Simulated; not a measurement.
# La2Cu2Si2, a composed functional: a self-consistent calculation at fixed positions

Program: an electronic-structure code (development build), plane waves with its own PAW datasets. The cell matches entry 1542213 of the Crystallography Open Database, at 0.984 times its volume per atom.

## Input

Lengths are in Å, energies in eV and positions fractional. Keys for the starting density, mixing and convergence are left out.

```yaml
crystal:
  lattice:
    - [4.241602, 0.0, 0.0]
    - [-2.120801, 3.673336, 0.0]
    - [0.0, 0.0, 8.109266]
  atoms:
    - { symbol: La, position: [0.0, 0.0, 0.0], spin: 0.0 }
    - { symbol: La, position: [0.0, 0.0, 0.5], spin: 0.0 }
    - { symbol: Cu, position: [0.3333, 0.6667, 0.25], spin: 1.0 }
    - { symbol: Cu, position: [0.6666, 0.3333, 0.75], spin: 1.0 }
    - { symbol: Si, position: [0.3333, 0.6667, 0.75], spin: 0.0 }
    - { symbol: Si, position: [0.6666, 0.3333, 0.25], spin: 0.0 }
kpoints:
  mp_grid: { grid: [3, 3, 1], shift: [0, 0, 0] }
magnetization:
  spin_polarized: true
scf:
  occupations: { method: fermi_dirac }
hamiltonian:
  pseudopotentials: { kind: paw }
  xc:
    exchange: pbe
    correlation: pbe
    exx: { coeff: 0.139, omega: 0.145 }
basis:
  ecutwfc: 420
```

## Result

The hybrid ran on the mesh above. Its free energy and density were then corrected to a 5×5×3 mesh, by adding the change that a PBE run showed between the two meshes.

- Free energy: -27030.3553 eV per cell, -4505.0592 eV per atom (its zero depends on the PAW datasets)
- Valence electrons: 68
- k-points at the start of the run: 4
- Spin: collinear
- Total spin moment of the cell: about 0.6 μB

Electrons near each atom are the smooth valence density's integral over a sphere (radii in Å: La 1.40, Cu 1.40, Si 1.40). The spheres may overlap, only waves up to 11 Å⁻¹ are summed, and the values aren't ionic charges. The spin moments are the program's own, from other spheres that don't overlap.

| Atom | Electrons | Spin moment, μB |
|---|---|---|
| La 1 | 8.21 | 0.10 |
| La 2 | 8.21 | 0.10 |
| Cu 3 | 18.67 | 0.05 |
| Cu 4 | 18.67 | 0.05 |
| Si 5 | 3.43 | 0.00 |
| Si 6 | 3.43 | 0.00 |

Long-wave Fourier components of the smooth valence density, as its integral over the cell times exp(-iG·r), in electrons:

| h k l | d, Å | Re | Im |
|---|---|---|---|
| 0 0 2 | 4.055 | -24.7 | 0.00 |
| 0 1 0 | 3.673 | -6.86 | 0.00 |
| 1 0 0 | 3.673 | -6.87 | -0.01 |
| 1 -1 0 | 3.673 | -6.87 | -0.01 |
| 0 1 1 | 3.346 | 23.9 | 0.00 |
| 0 1 -1 | 3.346 | -23.9 | 0.00 |
| 1 0 1 | 3.346 | -23.9 | -0.01 |
| 1 0 -1 | 3.346 | 23.9 | 0.01 |
| 1 -1 1 | 3.346 | 23.9 | 0.01 |
| 1 -1 -1 | 3.346 | -23.9 | -0.01 |
| 0 1 2 | 2.722 | 21.3 | 0.00 |
| 0 1 -2 | 2.722 | 21.3 | 0.00 |
| 1 0 2 | 2.722 | 21.3 | 0.00 |
| 1 0 -2 | 2.722 | 21.3 | 0.00 |

This state isn't known to be the ground state.
